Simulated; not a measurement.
# V2Ni4, r2SCAN: a self-consistent calculation at fixed positions

Program: an electronic-structure code (development build), plane waves with its own PAW datasets. The cell is a known structure type with other elements put in, at an estimated volume. It was generated, and needn't be a real material.

## Input

Lengths are in Å, energies in eV and positions fractional. Keys for the starting density, mixing and convergence are left out.

```yaml
crystal:
  lattice:
    - [0.0, 3.38799785, 3.38799785]
    - [3.38799785, 0.0, 3.38799785]
    - [3.38799785, 3.38799785, 0.0]
  atoms:
    - { symbol: V, position: [0.0, 0.0, 0.0] }
    - { symbol: V, position: [0.25, 0.25, 0.25] }
    - { symbol: Ni, position: [0.625, 0.625, 0.625] }
    - { symbol: Ni, position: [0.125, 0.625, 0.625] }
    - { symbol: Ni, position: [0.625, 0.625, 0.125] }
    - { symbol: Ni, position: [0.625, 0.125, 0.625] }
kpoints:
  mp_grid: { grid: [5, 5, 5], shift: [0.0, 0.0, 0.0] }
magnetization:
  spin_polarized: false
scf:
  occupations: { method: fermi_dirac }
  lower_state_search: "off"
hamiltonian:
  pseudopotentials: { kind: paw }
  xc: r2scan
basis:
  ecutwfc: 500
```

## Result

- Free energy: -29214.9277 eV per cell, -4869.1546 eV per atom (its zero depends on the PAW datasets)
- Energy extrapolated to zero smearing: -29214.7373 eV per cell
- Valence electrons: 98
- k-points at the start of the run: 10
- Spin: not polarised

Electrons near each atom are the smooth valence density's integral over a sphere (radii in Å: V 1.40, Ni 1.38). The spheres may overlap, only waves up to 11 Å⁻¹ are summed, and the values aren't ionic charges.

| Atom | Electrons |
|---|---|
| V 1 | 11.92 |
| V 2 | 11.92 |
| Ni 3 | 17.98 |
| Ni 4 | 17.98 |
| Ni 5 | 17.98 |
| Ni 6 | 17.98 |

Long-wave Fourier components of the smooth valence density, as the integral over the cell of the density times exp(-iG·r), in electrons:

| h k l | d, Å | Re | Im |
|---|---|---|---|
| 0 1 0 | 3.912 | -11.6 | 11.6 |
| 1 0 0 | 3.912 | -11.6 | 11.6 |
| 0 0 1 | 3.912 | -11.6 | 11.6 |
| 1 1 1 | 3.912 | -11.6 | -11.6 |
| 1 -1 0 | 2.396 | 13.6 | 0.00 |
| 0 1 -1 | 2.396 | 13.6 | 0.00 |
| 1 0 -1 | 2.396 | 13.6 | 0.00 |
| 1 1 2 | 2.396 | 13.6 | 0.00 |
| 1 2 1 | 2.396 | 13.6 | 0.00 |
| 2 1 1 | 2.396 | 13.6 | 0.00 |
| 0 2 1 | 2.043 | 20.8 | 20.8 |
| 2 0 1 | 2.043 | 20.8 | 20.8 |
| 0 1 2 | 2.043 | 20.8 | 20.8 |
| 1 0 2 | 2.043 | 20.8 | 20.8 |

This state isn't known to be the ground state. Spin polarisation was switched off, and a magnetic state may lie much lower.
